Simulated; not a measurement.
# NiCr2S4, PBE +U with spin-orbit coupling: a self-consistent calculation at fixed positions

Program: an electronic-structure code (development build), plane waves with its own PAW datasets. The cell matches entry 1008079 of the Crystallography Open Database, at 1.049 times its volume per atom.

## Input

Lengths are in Å, energies in eV and positions fractional. Keys for the starting density, mixing and convergence are left out.

```yaml
crystal:
  lattice:
    - [0.0, 3.474633, 0.0]
    - [6.034889, 0.0, 0.0]
    - [-2.913744, 1.737317, -5.658024]
  atoms:
    - { symbol: Ni, position: [0.5, 0.5, 0.0], spin: 2, spin_axis: [-0.44167, 0.26335, -0.85766] }
    - { symbol: Cr, position: [0.242, 0.7673, 0.516], spin: 3, spin_axis: [-0.44167, 0.26335, -0.85766] }
    - { symbol: Cr, position: [0.758, 0.2327, 0.484], spin: 3, spin_axis: [-0.44167, 0.26335, -0.85766] }
    - { symbol: S, position: [0.87, 0.478, 0.26] }
    - { symbol: S, position: [0.13, 0.522, 0.74] }
    - { symbol: S, position: [0.381, 0.942, 0.238] }
    - { symbol: S, position: [0.619, 0.058, 0.762] }
kpoints:
  mp_grid: { grid: [5, 4, 3], shift: [0.5, 0.0, 0.5] }
magnetization:
  noncollinear: true
  spin_orbit: true
scf:
  occupations: { method: fermi_dirac, width: 0.0128 }
hamiltonian:
  pseudopotentials: { kind: paw_fr }
  xc: pbe
  hubbard:
    projectors: all-electron-ortho-atomic
    sites:
      - { species: Cr, l: d, u_eff: 4.07 }
      - { species: Ni, l: d, u_eff: 4.77 }
basis:
  ecutwfc: 420
```

## Result

- Free energy: -16201.6388 eV per cell, -2314.5198 eV per atom (its zero depends on the PAW datasets)
- Energy extrapolated to zero smearing: -16201.6388 eV per cell
- Valence electrons: 70
- k-points at the start of the run: 31
- Spin: spinor wavefunctions
- Total spin moment of the cell: about (-3.5, 2.1, -6.8) μB

Electrons near each atom are the smooth valence density's integral over a sphere (radii in Å: Ni 1.38, Cr 1.40, S 1.32). The spheres may overlap, only waves up to 11 Å⁻¹ are summed, and the values aren't ionic charges. The spin moments are the program's own, under a smooth weight round each atom that overlaps its neighbours', so an atom can show some of a neighbour's spin and they needn't add up to the total.

| Atom | Electrons | Spin moment (x, y, z), μB |
|---|---|---|
| Ni 1 | 17.46 | -0.65, 0.37, -1.16 |
| Cr 2 | 13.25 | -1.33, 0.80, -2.62 |
| Cr 3 | 13.25 | -1.33, 0.80, -2.62 |
| S 4 | 5.45 | -0.01, 0.01, -0.02 |
| S 5 | 5.45 | -0.01, 0.01, -0.02 |
| S 6 | 5.40 | 0.04, -0.02, 0.08 |
| S 7 | 5.40 | 0.04, -0.02, 0.08 |

Eigenvalues of the Hubbard occupation matrices (spin and orbital together):

- Ni 1 3d: 0.25 0.31 0.98 0.98 0.99 0.99 0.99 0.99 0.99 0.99
- Cr 2 3d: 0.05 0.05 0.06 0.20 0.21 0.56 0.57 0.99 0.99 0.99
- Cr 3 3d: 0.05 0.05 0.06 0.20 0.21 0.56 0.57 0.99 0.99 0.99

Long-wave Fourier components of the smooth valence density, as its integral over the cell times exp(-iG·r), in electrons:

| h k l | d, Å | Re | Im |
|---|---|---|---|
| 0 0 1 | 5.658 | -7.78 | 0.00 |
| 0 1 0 | 5.365 | -14.0 | 0.00 |
| 0 1 -1 | 5.284 | -17.1 | 0.00 |
| 1 0 1 | 3.322 | -13.4 | 0.00 |
| 1 0 0 | 3.322 | -13.4 | 0.00 |
| 0 1 1 | 3.225 | -15.9 | 0.00 |
| 0 1 -2 | 3.172 | -15.6 | 0.00 |
| 0 2 -1 | 3.017 | 27.1 | 0.00 |
| 1 -1 1 | 3.011 | 26.8 | 0.00 |
| 1 1 0 | 3.011 | 26.8 | 0.00 |
| 0 0 2 | 2.829 | 21.3 | 0.00 |
| 0 2 0 | 2.683 | 3.12 | 0.00 |
| 1 1 1 | 2.668 | -11.4 | 0.00 |
| 1 -1 0 | 2.668 | -11.4 | 0.00 |

This state isn't known to be the ground state.
